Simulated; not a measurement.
# Sr2Ti2O6, r2SCAN +U: a self-consistent calculation at fixed positions

Program: an electronic-structure code (development build), plane waves with its own PAW datasets. The cell matches entry 9006864 of the Crystallography Open Database, at 1.042 times its volume per atom.

## Input

Lengths are in Å, energies in eV and positions fractional. Keys for the starting density, mixing and convergence are left out.

```yaml
crystal:
  lattice:
    - [3.95961572, 3.95961572, 0.0]
    - [3.95961572, -3.95961572, 0.0]
    - [0.0, 0.0, 3.95961572]
  atoms:
    - { symbol: Sr, position: [0.0, 0.5, 0.5] }
    - { symbol: Sr, position: [0.5, 0.0, 0.5] }
    - { symbol: Ti, position: [0.0, 0.0, 0.0] }
    - { symbol: Ti, position: [0.5, 0.5, 0.0] }
    - { symbol: O, position: [0.25, 0.25, 0.0] }
    - { symbol: O, position: [0.75, 0.75, 0.0] }
    - { symbol: O, position: [0.25, 0.75, 0.0] }
    - { symbol: O, position: [0.75, 0.25, 0.0] }
    - { symbol: O, position: [0.0, 0.0, 0.5] }
    - { symbol: O, position: [0.5, 0.5, 0.5] }
kpoints:
  mp_grid: { grid: [3, 3, 5], shift: [0.5, 0.5, 0.0] }
magnetization:
  spin_polarized: true
scf:
  occupations: { method: fermi_dirac }
hamiltonian:
  pseudopotentials: { kind: paw }
  xc: r2scan
  hubbard:
    projectors: all-electron-ortho-atomic
    sites: [{ species: Ti, l: d, u_eff: 5.08 }]
basis:
  ecutwfc: 500
```

## Result

- Free energy: -15540.8565 eV per cell, -1554.0856 eV per atom (its zero depends on the PAW datasets)
- Energy extrapolated to zero smearing: -15540.8565 eV per cell
- Valence electrons: 80
- k-points at the start of the run: 9
- Spin: collinear, with every site's spin moment under 0.01 μB

Electrons near each atom are the smooth valence density's integral over a sphere (radii in Å: Sr 1.40, Ti 1.40, O 0.95). The spheres may overlap, only waves up to 11 Å⁻¹ are summed, and the values aren't ionic charges.

| Atom | Electrons |
|---|---|
| Sr 1 | 8.02 |
| Sr 2 | 8.02 |
| Ti 3 | 11.65 |
| Ti 4 | 11.65 |
| O 5 | 5.78 |
| O 6 | 5.78 |
| O 7 | 5.78 |
| O 8 | 5.78 |
| O 9 | 5.78 |
| O 10 | 5.78 |

Long-wave Fourier components of the smooth valence density, as its integral over the cell times exp(-iG·r), in electrons:

| h k l | d, Å | Re | Im |
|---|---|---|---|
| 0 0 1 | 3.960 | 15.1 | 0.00 |
| 1 1 0 | 3.960 | 15.1 | 0.00 |
| 1 -1 0 | 3.960 | 15.1 | 0.00 |
| 0 2 0 | 2.800 | 13.0 | 0.00 |
| 1 1 1 | 2.800 | 13.0 | 0.00 |
| 1 1 -1 | 2.800 | 13.0 | 0.00 |
| 1 -1 1 | 2.800 | 13.0 | 0.00 |
| 1 -1 -1 | 2.800 | 13.0 | 0.00 |
| 2 0 0 | 2.800 | 13.0 | 0.00 |
| 0 2 1 | 2.286 | -16.9 | 0.00 |
| 0 2 -1 | 2.286 | -16.9 | 0.00 |
| 2 0 1 | 2.286 | -16.9 | 0.00 |
| 2 0 -1 | 2.286 | -16.9 | 0.00 |
| 0 0 2 | 1.980 | 31.9 | 0.00 |

This state isn't known to be the ground state.
